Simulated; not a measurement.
# Sm2Sb2, PBE +U: a self-consistent calculation at fixed positions

Program: an electronic-structure code (development build), plane waves with its own PAW datasets. The cell is a known structure type with other elements put in, at an estimated volume. It was generated, and needn't be a real material.

## Input

Lengths are in Å, energies in eV and positions fractional. Keys for the starting density, mixing and convergence are left out.

```yaml
crystal:
  lattice:
    - [6.34648065, 3.17324032, 3.17324032]
    - [3.17324032, 6.34648065, 3.17324032]
    - [3.17324032, 3.17324032, 6.34648065]
  atoms:
    - { symbol: Sm, position: [0.0, 0.0, 0.0], spin: 5.0 }
    - { symbol: Sm, position: [0.5, 0.5, 0.5], spin: -5.0 }
    - { symbol: Sb, position: [0.25, 0.25, 0.25] }
    - { symbol: Sb, position: [0.75, 0.75, 0.75] }
kpoints:
  mp_grid: { grid: [5, 5, 5], shift: [0.5, 0.5, 0.5] }
magnetization:
  spin_polarized: true
scf:
  occupations: { method: fermi_dirac }
hamiltonian:
  pseudopotentials: { kind: paw }
  xc: pbe
  hubbard:
    projectors: all-electron-ortho-atomic
    sites: [{ species: Sm, l: f, u_eff: 6.95 }]
basis:
  ecutwfc: 420
```

## Result

- Free energy: -29459.8199 eV per cell, -7364.9550 eV per atom (its zero depends on the PAW datasets)
- Energy extrapolated to zero smearing: -29459.7648 eV per cell
- Valence electrons: 62
- k-points at the start of the run: 63 (the crystal's symmetry wasn't imposed)
- Spin: collinear
- Total spin moment of the cell: about 0.0 μB

Electrons near each atom are the smooth valence density's integral over a sphere (radii in Å: Sm 1.40, Sb 1.40). The spheres may overlap, only waves up to 11 Å⁻¹ are summed, and the values aren't ionic charges. The spin moments are the program's own, from other spheres that don't overlap.

| Atom | Electrons | Spin moment, μB |
|---|---|---|
| Sm 1 | 13.85 | 5.85 |
| Sm 2 | 13.85 | -5.85 |
| Sb 3 | 13.21 | 0.00 |
| Sb 4 | 13.21 | 0.00 |

Long-wave Fourier components of the smooth valence density, as its integral over the cell times exp(-iG·r), in electrons:

| h k l | d, Å | Re | Im |
|---|---|---|---|
| 0 1 1 | 3.664 | 0.09 | 0.00 |
| 1 0 1 | 3.664 | 0.09 | 0.00 |
| 1 1 0 | 3.664 | 0.09 | 0.00 |
| 2 2 2 | 3.664 | 0.09 | 0.00 |
| 1 1 2 | 3.173 | 37.2 | 0.00 |
| 2 1 1 | 3.173 | 37.2 | 0.00 |
| 1 2 1 | 3.173 | 37.2 | 0.00 |
| 1 0 -1 | 2.244 | 25.9 | 0.00 |
| 0 1 -1 | 2.244 | 25.9 | 0.00 |
| 1 -1 0 | 2.244 | 25.9 | 0.00 |
| 3 3 2 | 2.244 | 25.9 | 0.00 |
| 2 3 3 | 2.244 | 25.9 | 0.00 |
| 3 2 3 | 2.244 | 25.9 | 0.00 |
| 0 0 2 | 1.913 | -1.23 | 0.00 |

This state isn't known to be the ground state. An open f shell has many self-consistent states, and a run often ends in a higher one.
